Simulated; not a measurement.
# MnAuSb, r2SCAN: a self-consistent calculation at fixed positions

Program: an electronic-structure code (development build), plane waves with its own PAW datasets. The cell matches entry 1510238 of the Crystallography Open Database, at 1.012 times its volume per atom.

## Input

Lengths are in Å, energies in eV and positions fractional. Keys for the starting density, mixing and convergence are left out.

```yaml
crystal:
  lattice:
    - [0.0, 3.200053, 3.200053]
    - [3.200053, 0.0, 3.200053]
    - [3.200053, 3.200053, 0.0]
  atoms:
    - { symbol: Mn, position: [0.5, 0.5, 0.5] }
    - { symbol: Au, position: [0.25, 0.25, 0.25] }
    - { symbol: Sb, position: [0.0, 0.0, 0.0] }
kpoints:
  mp_grid: { grid: [5, 5, 5], shift: [0.0, 0.0, 0.0] }
magnetization:
  spin_polarized: false
scf:
  occupations: { method: fermi_dirac }
  lower_state_search: "off"
hamiltonian:
  pseudopotentials: { kind: paw }
  xc: r2scan
basis:
  ecutwfc: 500
```

## Result

- Free energy: -23563.4902 eV per cell, -7854.4967 eV per atom (its zero depends on the PAW datasets)
- Energy extrapolated to zero smearing: -23563.3522 eV per cell
- Valence electrons: 49
- k-points at the start of the run: 10
- Spin: not polarised

Electrons near each atom are the smooth valence density's integral over a sphere (radii in Å: Mn 1.40, Au 1.40, Sb 1.40). The spheres may overlap, only waves up to 11 Å⁻¹ are summed, and the values aren't ionic charges.

| Atom | Electrons |
|---|---|
| Mn 1 | 14.08 |
| Au 2 | 18.01 |
| Sb 3 | 13.07 |

Long-wave Fourier components of the smooth valence density, as its integral over the cell times exp(-iG·r), in electrons:

| h k l | d, Å | Re | Im |
|---|---|---|---|
| 0 0 1 | 3.695 | -1.31 | -13.7 |
| 0 1 0 | 3.695 | -1.31 | -13.7 |
| 1 0 0 | 3.695 | -1.31 | -13.7 |
| 1 1 1 | 3.695 | -1.31 | 13.7 |
| 0 1 1 | 3.200 | 7.73 | 0.00 |
| 1 0 1 | 3.200 | 7.73 | 0.00 |
| 1 1 0 | 3.200 | 7.73 | 0.00 |
| 0 1 -1 | 2.263 | 23.7 | 0.00 |
| 1 0 -1 | 2.263 | 23.7 | 0.00 |
| 1 1 2 | 2.263 | 23.7 | 0.00 |
| 1 2 1 | 2.263 | 23.7 | 0.00 |
| 1 -1 0 | 2.263 | 23.7 | 0.00 |
| 2 1 1 | 2.263 | 23.7 | 0.00 |
| 1 1 -1 | 1.930 | -1.71 | -6.51 |

This state isn't known to be the ground state.
